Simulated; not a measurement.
# TaP, r2SCAN: a self-consistent calculation at fixed positions

Program: an electronic-structure code (development build), plane waves with its own PAW datasets. The cell is a known structure type with other elements put in, then strained and with its atoms displaced. It was generated, and needn't be a real material.

## Input

Lengths are in Å, energies in eV and positions fractional. Keys for the starting density, mixing and convergence are left out.

```yaml
crystal:
  lattice:
    - [-0.083539, 2.541302, 2.538188]
    - [2.465333, -0.003566, 2.458214]
    - [2.513663, 2.509658, -0.051895]
  atoms:
    - { symbol: Ta, position: [0.013734, 0.974684, 0.987708] }
    - { symbol: P, position: [0.431268, 0.519007, 0.524747] }
kpoints:
  mp_grid: { grid: [6, 6, 6], shift: [0.5, 0.5, 0.5] }
magnetization:
  spin_polarized: false
scf:
  occupations: { method: gaussian, width: 0.0944 }
  lower_state_search: "off"
hamiltonian:
  pseudopotentials: { kind: paw }
  xc: r2scan
basis:
  ecutwfc: 500
```

## Result

- Free energy: -10704.1972 eV per cell, -5352.0986 eV per atom (its zero depends on the PAW datasets)
- Energy extrapolated to zero smearing: -10704.1938 eV per cell
- Valence electrons: 18
- k-points at the start of the run: 108
- Spin: not polarised

Electrons near each atom are the smooth valence density's integral over a sphere (radii in Å: Ta 1.40, P 1.39). The spheres may overlap, only waves up to 11 Å⁻¹ are summed, and the values aren't ionic charges.

| Atom | Electrons |
|---|---|
| Ta 1 | 11.39 |
| P 2 | 5.27 |

Long-wave Fourier components of the smooth valence density, as the integral over the cell of the density times exp(-iG·r), in electrons:

| h k l | d, Å | Re | Im |
|---|---|---|---|
| 1 0 0 | 2.993 | 4.89 | -1.44 |
| 0 0 1 | 2.944 | 4.65 | 0.82 |
| 0 1 0 | 2.870 | 4.49 | 1.24 |
| 1 1 1 | 2.864 | 4.49 | 0.66 |
| 0 1 1 | 2.529 | 6.14 | 0.92 |
| 1 0 1 | 2.527 | 6.30 | 0.26 |
| 1 1 0 | 2.522 | 6.24 | 0.71 |
| 1 0 -1 | 1.834 | 2.87 | -0.36 |
| 1 -1 0 | 1.800 | 2.67 | -0.58 |
| 2 1 1 | 1.794 | 2.73 | 0.24 |
| 0 1 -1 | 1.776 | 2.65 | 0.21 |
| 1 1 2 | 1.775 | 2.55 | 0.57 |
| 1 2 1 | 1.741 | 2.35 | 0.73 |
| 1 -1 -1 | 1.554 | 1.91 | -0.43 |

This state isn't known to be the ground state.
